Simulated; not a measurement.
# Tm2Te2, r2SCAN: a self-consistent calculation at fixed positions

Program: an electronic-structure code (development build), plane waves with its own PAW datasets. The cell matches entry 1540816 of the Crystallography Open Database, at 1.007 times its volume per atom.

## Input

Lengths are in Å, energies in eV and positions fractional. Keys for the starting density, mixing and convergence are left out.

```yaml
crystal:
  lattice:
    - [3.18408054, 3.18408054, 6.36816108]
    - [-3.18408054, 3.18408054, 0.0]
    - [3.18408054, 3.18408054, 0.0]
  atoms:
    - { symbol: Tm, position: [0.0, 0.5, 0.5], spin: 2.0 }
    - { symbol: Tm, position: [0.5, 0.0, 0.5], spin: 2.0 }
    - { symbol: Te, position: [0.0, 0.0, 0.0], spin: 0.0 }
    - { symbol: Te, position: [0.5, 0.5, 0.0], spin: 0.0 }
kpoints:
  mp_grid: { grid: [3, 4, 5], shift: [0.0, 0.5, 0.0] }
magnetization:
  spin_polarized: true
scf:
  occupations: { method: cold, width: 0.034 }
hamiltonian:
  pseudopotentials: { kind: paw }
  xc: r2scan
basis:
  ecutwfc: 500
```

## Result

- Free energy: -39842.3295 eV per cell, -9960.5824 eV per atom (its zero depends on the PAW datasets)
- Energy extrapolated to zero smearing: -39842.3306 eV per cell
- Valence electrons: 78
- k-points at the start of the run: 16
- Spin: collinear
- Total spin moment of the cell: about 2.3 μB

Electrons near each atom are the smooth valence density's integral over a sphere (radii in Å: Tm 1.40, Te 1.40). The spheres may overlap, only waves up to 11 Å⁻¹ are summed, and the values aren't ionic charges. The spin moments are the program's own, from other spheres that don't overlap.

| Atom | Electrons | Spin moment, μB |
|---|---|---|
| Tm 1 | 20.80 | 1.19 |
| Tm 2 | 20.80 | 1.19 |
| Te 3 | 14.29 | -0.01 |
| Te 4 | 14.29 | -0.01 |

Long-wave Fourier components of the smooth valence density, as its integral over the cell times exp(-iG·r), in electrons:

| h k l | d, Å | Re | Im |
|---|---|---|---|
| 0 0 1 | 3.677 | -12.8 | 0.00 |
| 1 1 0 | 3.677 | -12.8 | 0.00 |
| 1 -1 0 | 3.677 | -12.8 | 0.00 |
| 2 0 1 | 3.677 | -12.8 | 0.00 |
| 1 1 1 | 3.184 | 52.5 | 0.00 |
| 1 -1 1 | 3.184 | 52.5 | 0.00 |
| 2 0 0 | 3.184 | 52.5 | 0.00 |
| 0 2 0 | 2.252 | 39.9 | 0.00 |
| 1 1 -1 | 2.252 | 39.9 | 0.00 |
| 1 -1 -1 | 2.252 | 39.9 | 0.00 |
| 2 0 2 | 2.252 | 39.9 | 0.00 |
| 3 1 1 | 2.252 | 39.9 | 0.00 |
| 3 -1 1 | 2.252 | 39.9 | 0.00 |
| 0 2 1 | 1.920 | -11.4 | 0.00 |

A later search on this cell and these settings reached a state 1.4 meV per atom lower, so the state above isn't the ground state. An open f shell has many self-consistent states, and a run often ends in a higher one.
